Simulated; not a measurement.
# Ce2F4Si4, PBE: a self-consistent calculation at fixed positions

Program: an electronic-structure code (development build), plane waves with its own PAW datasets. The cell is disordered. It was generated, and needn't be a real material.

## Input

Lengths are in Å, energies in eV and positions fractional. Keys for the starting density, mixing and convergence are left out.

```yaml
crystal:
  lattice:
    - [5.774844, 0.070069, 0.22246]
    - [-1.731879, 6.404681, 1.013056]
    - [-0.620348, 1.354964, 5.930184]
  atoms:
    - { symbol: Ce, position: [0.76919, 0.13306, 0.60241] }
    - { symbol: Ce, position: [0.422907, 0.452381, 0.827877] }
    - { symbol: F, position: [0.889673, 0.484521, 0.040541] }
    - { symbol: F, position: [0.657026, 0.791878, 0.393743] }
    - { symbol: F, position: [0.609533, 0.581425, 0.246484] }
    - { symbol: F, position: [0.600611, 0.055578, 0.154541] }
    - { symbol: Si, position: [0.253579, 0.132766, 0.369851] }
    - { symbol: Si, position: [0.075178, 0.909272, 0.056703] }
    - { symbol: Si, position: [0.971585, 0.671961, 0.599388] }
    - { symbol: Si, position: [0.211804, 0.54125, 0.29874] }
kpoints:
  mp_grid: { grid: [3, 3, 3], shift: [0.0, 0.0, 0.5] }
magnetization:
  spin_polarized: false
scf:
  occupations: { method: fermi_dirac }
  lower_state_search: "off"
hamiltonian:
  pseudopotentials: { kind: paw }
  xc: pbe
basis:
  ecutwfc: 420
```

## Result

- Free energy: -18922.9264 eV per cell, -1892.2926 eV per atom (its zero depends on the PAW datasets)
- Energy extrapolated to zero smearing: -18922.5800 eV per cell
- Valence electrons: 68
- k-points at the start of the run: 14
- Spin: not polarised

Electrons near each atom are the smooth valence density's integral over a sphere (radii in Å: Ce 1.40, F 0.96, Si 1.40). The spheres may overlap, only waves up to 11 Å⁻¹ are summed, and the values aren't ionic charges.

| Atom | Electrons |
|---|---|
| Ce 1 | 9.17 |
| Ce 2 | 9.16 |
| F 3 | 6.60 |
| F 4 | 6.62 |
| F 5 | 6.60 |
| F 6 | 6.59 |
| Si 7 | 2.94 |
| Si 8 | 2.78 |
| Si 9 | 2.83 |
| Si 10 | 2.92 |

Long-wave Fourier components of the smooth valence density, as its integral over the cell times exp(-iG·r), in electrons:

| h k l | d, Å | Re | Im |
|---|---|---|---|
| 0 1 0 | 6.023 | -6.71 | -0.07 |
| 0 0 1 | 5.642 | -0.16 | -8.98 |
| 1 0 0 | 5.607 | -9.76 | 16.1 |
| 0 1 1 | 5.231 | -0.58 | -5.25 |
| 1 -1 0 | 4.691 | 2.62 | 5.16 |
| 1 -1 -1 | 4.203 | -3.19 | -9.39 |
| 1 0 1 | 4.048 | 7.11 | 1.41 |
| 1 0 -1 | 3.910 | -5.45 | -9.14 |
| 1 1 0 | 3.693 | -2.40 | 2.96 |
| 1 1 1 | 3.533 | -9.46 | 10.0 |
| 0 1 -1 | 3.505 | -15.6 | -1.45 |
| 0 2 1 | 3.214 | 9.05 | 2.10 |
| 1 -1 1 | 3.209 | -5.22 | -8.22 |
| 1 -2 -1 | 3.117 | 3.65 | 6.55 |

This state isn't known to be the ground state.
